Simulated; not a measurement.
# I6PtK2, PBE: a self-consistent calculation at fixed positions

Program: an electronic-structure code (development build), plane waves with its own PAW datasets. The cell is a known structure type with other elements put in, then strained and with its atoms displaced. It was generated, and needn't be a real material.

## Input

Lengths are in Å, energies in eV and positions fractional. Keys for the starting density, mixing and convergence are left out.

```yaml
crystal:
  lattice:
    - [7.204227, 0.108117, 0.077581]
    - [-3.508481, 6.503506, -0.069315]
    - [0.062496, -0.028393, 6.071009]
  atoms:
    - { symbol: I, position: [0.167299, 0.864611, 0.211513] }
    - { symbol: I, position: [0.161381, 0.301822, 0.267816] }
    - { symbol: I, position: [0.70079, 0.852624, 0.255222] }
    - { symbol: I, position: [0.82432, 0.139607, 0.757227] }
    - { symbol: I, position: [0.298057, 0.159203, 0.747786] }
    - { symbol: I, position: [0.851943, 0.698562, 0.746339] }
    - { symbol: Pt, position: [0.999099, 0.00043, 0.996036] }
    - { symbol: K, position: [0.332052, 0.682361, 0.752868] }
    - { symbol: K, position: [0.677434, 0.334159, 0.242203] }
kpoints:
  mp_grid: { grid: [3, 3, 3], shift: [0.0, 0.5, 0.0] }
magnetization:
  spin_polarized: false
scf:
  occupations: { method: fermi_dirac }
  lower_state_search: "off"
hamiltonian:
  pseudopotentials: { kind: paw }
  xc: pbe
basis:
  ecutwfc: 420
```

## Result

- Free energy: -60677.9351 eV per cell, -6741.9928 eV per atom (its zero depends on the PAW datasets)
- Energy extrapolated to zero smearing: -60677.9280 eV per cell
- Valence electrons: 138
- k-points at the start of the run: 14
- Spin: not polarised

Electrons near each atom are the smooth valence density's integral over a sphere (radii in Å: I 1.40, Pt 1.40, K 1.40). The spheres may overlap, only waves up to 11 Å⁻¹ are summed, and the values aren't ionic charges.

| Atom | Electrons |
|---|---|
| I 1 | 15.38 |
| I 2 | 15.20 |
| I 3 | 15.27 |
| I 4 | 15.28 |
| I 5 | 15.29 |
| I 6 | 15.24 |
| Pt 7 | 17.80 |
| K 8 | 7.81 |
| K 9 | 7.81 |

Long-wave Fourier components of the smooth valence density, as its integral over the cell times exp(-iG·r), in electrons:

| h k l | d, Å | Re | Im |
|---|---|---|---|
| 0 1 0 | 6.555 | 36.0 | -0.57 |
| 1 0 0 | 6.391 | 30.7 | -0.06 |
| 1 -1 0 | 6.234 | 32.4 | -0.46 |
| 0 0 1 | 6.070 | 17.8 | 0.90 |
| 0 1 -1 | 4.476 | 11.5 | 2.46 |
| 1 0 1 | 4.433 | 6.85 | -0.55 |
| 0 1 1 | 4.432 | 21.0 | 2.76 |
| 1 -1 1 | 4.400 | 17.5 | -4.52 |
| 1 0 -1 | 4.371 | 22.2 | -1.76 |
| 1 -1 -1 | 4.300 | 3.97 | -2.58 |
| 1 1 0 | 3.786 | 1.98 | 1.15 |
| 1 -2 0 | 3.688 | 2.85 | 2.52 |
| 2 -1 0 | 3.600 | 1.91 | -4.33 |
| 0 2 0 | 3.278 | -22.9 | 1.26 |

This state isn't known to be the ground state.
